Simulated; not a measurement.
# B4Na4Cu4, r2SCAN: a self-consistent calculation at fixed positions

Program: an electronic-structure code (development build), plane waves with its own PAW datasets. The cell is a known structure type with other elements put in, then strained and with its atoms displaced. It was generated, and needn't be a real material.

## Input

Lengths are in Å, energies in eV and positions fractional. Keys for the starting density, mixing and convergence are left out.

```yaml
crystal:
  lattice:
    - [-0.026785, -0.012604, 4.482824]
    - [4.184085, -4.20948, 2.227946]
    - [4.235857, 4.234466, -2.278813]
  atoms:
    - { symbol: B, position: [0.991445, 0.306735, 0.306411] }
    - { symbol: B, position: [0.285966, 0.718077, 0.304682] }
    - { symbol: B, position: [0.009113, 0.704595, 0.726689] }
    - { symbol: B, position: [0.703885, 0.295512, 0.703538] }
    - { symbol: Na, position: [0.162336, 0.32997, 0.66689] }
    - { symbol: Na, position: [0.489845, 0.330943, 0.324516] }
    - { symbol: Na, position: [0.83685, 0.669693, 0.327522] }
    - { symbol: Na, position: [0.521128, 0.668839, 0.681097] }
    - { symbol: Cu, position: [0.138375, 0.008451, 0.313213] }
    - { symbol: Cu, position: [0.137714, 0.706327, 0.009245] }
    - { symbol: Cu, position: [0.872737, 0.988779, 0.710281] }
    - { symbol: Cu, position: [0.85734, 0.313849, 0.002614] }
kpoints:
  mp_grid: { grid: [5, 3, 3], shift: [0.0, 0.5, 0.0] }
magnetization:
  spin_polarized: false
scf:
  occupations: { method: fermi_dirac }
  lower_state_search: "off"
hamiltonian:
  pseudopotentials: { kind: paw }
  xc: r2scan
basis:
  ecutwfc: 500
```

## Result

- Free energy: -33087.7599 eV per cell, -2757.3133 eV per atom (its zero depends on the PAW datasets)
- Energy extrapolated to zero smearing: -33087.6710 eV per cell
- Valence electrons: 124
- k-points at the start of the run: 23
- Spin: not polarised

Electrons near each atom are the smooth valence density's integral over a sphere (radii in Å: B 1.15, Na 1.40, Cu 1.40). The spheres may overlap, only waves up to 11 Å⁻¹ are summed, and the values aren't ionic charges.

| Atom | Electrons |
|---|---|
| B 1 | 3.18 |
| B 2 | 3.32 |
| B 3 | 3.55 |
| B 4 | 3.11 |
| Na 5 | 8.88 |
| Na 6 | 8.82 |
| Na 7 | 8.83 |
| Na 8 | 8.84 |
| Cu 9 | 19.31 |
| Cu 10 | 19.38 |
| Cu 11 | 19.28 |
| Cu 12 | 19.17 |

Long-wave Fourier components of the smooth valence density, as its integral over the cell times exp(-iG·r), in electrons:

| h k l | d, Å | Re | Im |
|---|---|---|---|
| 0 0 1 | 5.975 | 6.23 | -0.34 |
| 0 1 0 | 5.940 | 4.89 | 1.14 |
| 0 1 -1 | 4.216 | -12.4 | 0.35 |
| 0 1 1 | 4.210 | -15.5 | 2.47 |
| 1 0 -1 | 3.977 | 32.5 | 1.94 |
| 1 1 -1 | 3.967 | 28.1 | 1.06 |
| 1 0 0 | 3.949 | 38.1 | 0.06 |
| 1 1 0 | 3.937 | 30.8 | -1.59 |
| 0 0 2 | 2.988 | -13.8 | 1.94 |
| 0 2 0 | 2.970 | -12.3 | 3.72 |
| 1 0 -2 | 2.907 | 0.85 | -2.18 |
| 1 1 -2 | 2.904 | -2.88 | -3.43 |
| 1 -1 -1 | 2.891 | -3.38 | -3.28 |
| 1 -1 0 | 2.881 | 4.43 | -3.47 |

This state isn't known to be the ground state.
